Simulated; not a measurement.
# Ta4O4, HSE06: a self-consistent calculation at fixed positions

Program: an electronic-structure code (development build), plane waves with its own PAW datasets. The cell is strained, with displaced atoms. It was generated, and needn't be a real material.

## Input

Lengths are in Å, energies in eV and positions fractional. Keys for the starting density, mixing and convergence are left out.

```yaml
crystal:
  lattice:
    - [-2.136386, 2.298174, 4.480805]
    - [2.285291, -2.193983, 4.503161]
    - [2.126837, 2.162078, 0.063274]
  atoms:
    - { symbol: Ta, position: [0.988523, 0.009493, 0.98088] }
    - { symbol: Ta, position: [0.999661, 0.493598, 0.48603] }
    - { symbol: Ta, position: [0.491404, 0.003529, 0.501544] }
    - { symbol: Ta, position: [0.51126, 0.503973, 0.008907] }
    - { symbol: O, position: [0.239466, 0.258242, 0.00351] }
    - { symbol: O, position: [0.256853, 0.745236, 0.496873] }
    - { symbol: O, position: [0.75119, 0.249065, 0.505211] }
    - { symbol: O, position: [0.756822, 0.743439, 0.982201] }
kpoints:
  mp_grid: { grid: [2, 2, 4], shift: [0, 0, 0] }
magnetization:
  spin_polarized: false
scf:
  occupations: { method: fermi_dirac, width: 0.0337 }
hamiltonian:
  pseudopotentials: { kind: paw }
  xc: hse06
basis:
  ecutwfc: 420
```

## Result

The hybrid ran on the mesh above. Its free energy and density were then corrected to a 4×4×6 mesh, by adding the change that a PBE run showed between the two meshes.

- Free energy: -41996.1429 eV per cell, -5249.5179 eV per atom (its zero depends on the PAW datasets)
- Valence electrons: 76
- k-points at the start of the run: 12
- Spin: not polarised

Electrons near each atom are the smooth valence density's integral over a sphere (radii in Å: Ta 1.40, O 0.95). The spheres may overlap, only waves up to 11 Å⁻¹ are summed, and the values aren't ionic charges.

| Atom | Electrons |
|---|---|
| Ta 1 | 11.51 |
| Ta 2 | 11.59 |
| Ta 3 | 11.44 |
| Ta 4 | 11.54 |
| O 5 | 5.88 |
| O 6 | 5.84 |
| O 7 | 5.90 |
| O 8 | 5.87 |

Long-wave Fourier components of the smooth valence density, as its integral over the cell times exp(-iG·r), in electrons:

| h k l | d, Å | Re | Im |
|---|---|---|---|
| 0 1 0 | 5.177 | -0.62 | -0.99 |
| 1 0 0 | 5.140 | 0.40 | 0.93 |
| 1 1 0 | 4.489 | -0.03 | -1.64 |
| 1 -1 0 | 3.151 | -0.07 | 0.87 |
| 0 0 1 | 3.031 | -0.06 | 0.36 |
| 1 2 0 | 2.711 | 0.30 | 0.88 |
| 2 1 0 | 2.696 | -0.68 | 1.68 |
| 1 0 1 | 2.654 | -0.26 | 1.56 |
| 0 1 1 | 2.627 | -0.59 | 1.65 |
| 0 1 -1 | 2.604 | -0.02 | -1.38 |
| 0 2 0 | 2.588 | 5.92 | -0.94 |
| 2 0 0 | 2.570 | 5.68 | 0.85 |
| 1 0 -1 | 2.570 | 1.23 | 0.60 |
| 1 1 1 | 2.561 | 5.52 | 0.42 |

This state isn't known to be the ground state.
